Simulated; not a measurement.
# Ca2KBaC2O6, a composed functional: a self-consistent calculation at fixed positions

Program: an electronic-structure code (development build), plane waves with its own PAW datasets. The cell is a crystal's, with a point defect. It was generated, and needn't be a real material.

## Input

Lengths are in Å, energies in eV and positions fractional. Keys for the starting density, mixing and convergence are left out.

```yaml
crystal:
  lattice:
    - [5.052054, -0.023555, 0.067196]
    - [-2.546426, 4.736028, -0.129276]
    - [0.162523, -0.267208, 13.021882]
  atoms:
    - { symbol: Ca, position: [0.322837, 0.6659, 0.312616] }
    - { symbol: Ca, position: [0.665757, 0.332843, 0.801772] }
    - { symbol: K, position: [0.33395, 0.671847, 0.002513] }
    - { symbol: Ba, position: [0.665801, 0.32634, 0.501028] }
    - { symbol: C, position: [0.993874, 0.998649, 0.42148] }
    - { symbol: C, position: [0.999688, 0.982796, 0.920425] }
    - { symbol: O, position: [0.145903, 0.872143, 0.42358] }
    - { symbol: O, position: [0.279967, 0.141894, 0.924673] }
    - { symbol: O, position: [0.141438, 0.265892, 0.429663] }
    - { symbol: O, position: [0.861259, 0.135924, 0.921795] }
    - { symbol: O, position: [0.708714, 0.85116, 0.425051] }
    - { symbol: O, position: [0.865563, 0.733174, 0.925168] }
kpoints:
  mp_grid: { grid: [4, 4, 2], shift: [0.5, 0.5, 0.5] }
magnetization:
  spin_polarized: false
scf:
  occupations: { method: fermi_dirac }
  lower_state_search: "off"
hamiltonian:
  pseudopotentials: { kind: paw }
  xc: { exchange: r2scan, correlation: pbesol }
total_charge: 1
basis:
  ecutwfc: 500
```

## Result

- Free energy: -15104.5417 eV per cell, -1258.7118 eV per atom (its zero depends on the PAW datasets)
- Energy extrapolated to zero smearing: -15104.4968 eV per cell
- Valence electrons: 82
- k-points at the start of the run: 16
- Spin: not polarised

Electrons near each atom are the smooth valence density's integral over a sphere (radii in Å: Ca 1.40, K 1.40, Ba 1.40, C 1.06, O 0.95). The spheres may overlap, only waves up to 11 Å⁻¹ are summed, and the values aren't ionic charges.

| Atom | Electrons |
|---|---|
| Ca 1 | 8.37 |
| Ca 2 | 8.29 |
| K 3 | 7.83 |
| Ba 4 | 7.33 |
| C 5 | 6.26 |
| C 6 | 6.44 |
| O 7 | 6.10 |
| O 8 | 6.05 |
| O 9 | 6.05 |
| O 10 | 5.97 |
| O 11 | 6.04 |
| O 12 | 6.16 |

Long-wave Fourier components of the smooth valence density, as its integral over the cell times exp(-iG·r), in electrons:

| h k l | d, Å | Re | Im |
|---|---|---|---|
| 0 0 1 | 13.011 | -1.17 | 0.50 |
| 0 0 2 | 6.505 | 26.8 | 44.2 |
| 0 1 0 | 4.721 | 5.29 | 0.56 |
| 0 1 -1 | 4.497 | -14.6 | 1.65 |
| 1 -1 0 | 4.469 | 3.93 | 0.07 |
| 1 0 0 | 4.439 | 3.71 | -1.07 |
| 0 1 1 | 4.381 | 14.0 | 1.68 |
| 0 0 3 | 4.337 | 1.20 | -1.11 |
| 1 -1 1 | 4.282 | 13.3 | 1.16 |
| 1 0 1 | 4.205 | -13.9 | -0.55 |
| 1 0 -1 | 4.197 | 14.3 | -0.61 |
| 1 -1 -1 | 4.173 | -13.6 | 0.28 |
| 0 1 -2 | 3.897 | 10.2 | -8.40 |
| 1 -1 2 | 3.757 | 9.13 | 10.8 |

This state isn't known to be the ground state.
